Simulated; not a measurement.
# Sn2Lu2Au4Mn2Sb2, RPBE +U: a self-consistent calculation at fixed positions

Program: an electronic-structure code (development build), plane waves with its own PAW datasets. The cell is a stack of two films. It was generated, and needn't be a real material.

## Input

Lengths are in Å, energies in eV and positions fractional. Keys for the starting density, mixing and convergence are left out.

```yaml
crystal:
  lattice:
    - [4.628016, 0.064174, 0.012523]
    - [-2.258432, 3.998143, 0.026285]
    - [0.043211, 0.129673, 16.237409]
  atoms:
    - { symbol: Sn, position: [0.38626, 0.246602, 0.060739] }
    - { symbol: Sn, position: [0.76884, 0.94819, 0.305419] }
    - { symbol: Lu, position: [0.083856, 0.626828, 0.189523] }
    - { symbol: Lu, position: [0.432623, 0.302485, 0.431469] }
    - { symbol: Au, position: [0.773669, 0.954634, 0.13163] }
    - { symbol: Au, position: [0.105232, 0.629426, 0.370358] }
    - { symbol: Mn, position: [0.443039, 0.115489, 0.682573], spin: 4.5 }
    - { symbol: Mn, position: [0.067838, 0.446884, 0.911453], spin: 4.5 }
    - { symbol: Au, position: [0.731542, 0.75321, 0.627782] }
    - { symbol: Au, position: [0.407668, 0.10517, 0.849557] }
    - { symbol: Sb, position: [0.088076, 0.4497, 0.575474] }
    - { symbol: Sb, position: [0.737684, 0.768543, 0.798665] }
kpoints:
  mp_grid: { grid: [5, 5, 2], shift: [0.5, 0.5, 0.5] }
magnetization:
  spin_polarized: true
scf:
  occupations: { method: gaussian, width: 0.2363 }
hamiltonian:
  pseudopotentials: { kind: paw }
  xc: rpbe
  hubbard:
    projectors: all-electron-ortho-atomic
    sites: [{ species: Mn, l: d, u_eff: 4.66 }]
basis:
  ecutwfc: 420
```

## Result

- Free energy: -115003.4027 eV per cell, -9583.6169 eV per atom (its zero depends on the PAW datasets)
- Energy extrapolated to zero smearing: -115003.3578 eV per cell
- Valence electrons: 214
- k-points at the start of the run: 25
- Spin: collinear

Electrons near each atom are the smooth valence density's integral over a sphere (radii in Å: Sn 1.40, Lu 1.40, Au 1.40, Mn 1.40, Sb 1.40). The spheres may overlap, only waves up to 11 Å⁻¹ are summed, and the values aren't ionic charges. The spin moments are the program's own, from other spheres that don't overlap.

| Atom | Electrons | Spin moment, μB |
|---|---|---|
| Sn 1 | 12.18 | -0.01 |
| Sn 2 | 12.31 | 0.00 |
| Lu 3 | 22.87 | 0.00 |
| Lu 4 | 22.79 | 0.01 |
| Au 5 | 17.99 | 0.01 |
| Au 6 | 18.00 | 0.00 |
| Mn 7 | 13.82 | 4.54 |
| Mn 8 | 13.64 | 4.68 |
| Au 9 | 17.96 | 0.04 |
| Au 10 | 17.93 | 0.06 |
| Sb 11 | 13.14 | -0.01 |
| Sb 12 | 13.11 | -0.01 |

Long-wave Fourier components of the smooth valence density, as its integral over the cell times exp(-iG·r), in electrons:

| h k l | d, Å | Re | Im |
|---|---|---|---|
| 0 0 1 | 16.236 | -9.54 | -7.90 |
| 0 0 2 | 8.118 | -17.3 | -1.10 |
| 0 0 3 | 5.412 | -15.2 | -7.38 |
| 1 0 0 | 4.061 | 0.58 | -6.74 |
| 0 0 4 | 4.059 | -62.8 | 13.0 |
| 0 1 0 | 4.029 | -6.25 | 4.41 |
| 1 -1 0 | 3.965 | -3.79 | -10.9 |
| 1 0 1 | 3.951 | 1.32 | -27.0 |
| 1 0 -1 | 3.928 | 14.9 | 29.3 |
| 0 1 1 | 3.925 | 28.8 | 9.93 |
| 0 1 -1 | 3.896 | 4.05 | -12.9 |
| 1 -1 -1 | 3.855 | -20.6 | -8.76 |
| 1 -1 1 | 3.849 | 2.47 | 21.2 |
| 1 0 2 | 3.650 | 13.3 | -29.1 |

This state isn't known to be the ground state.
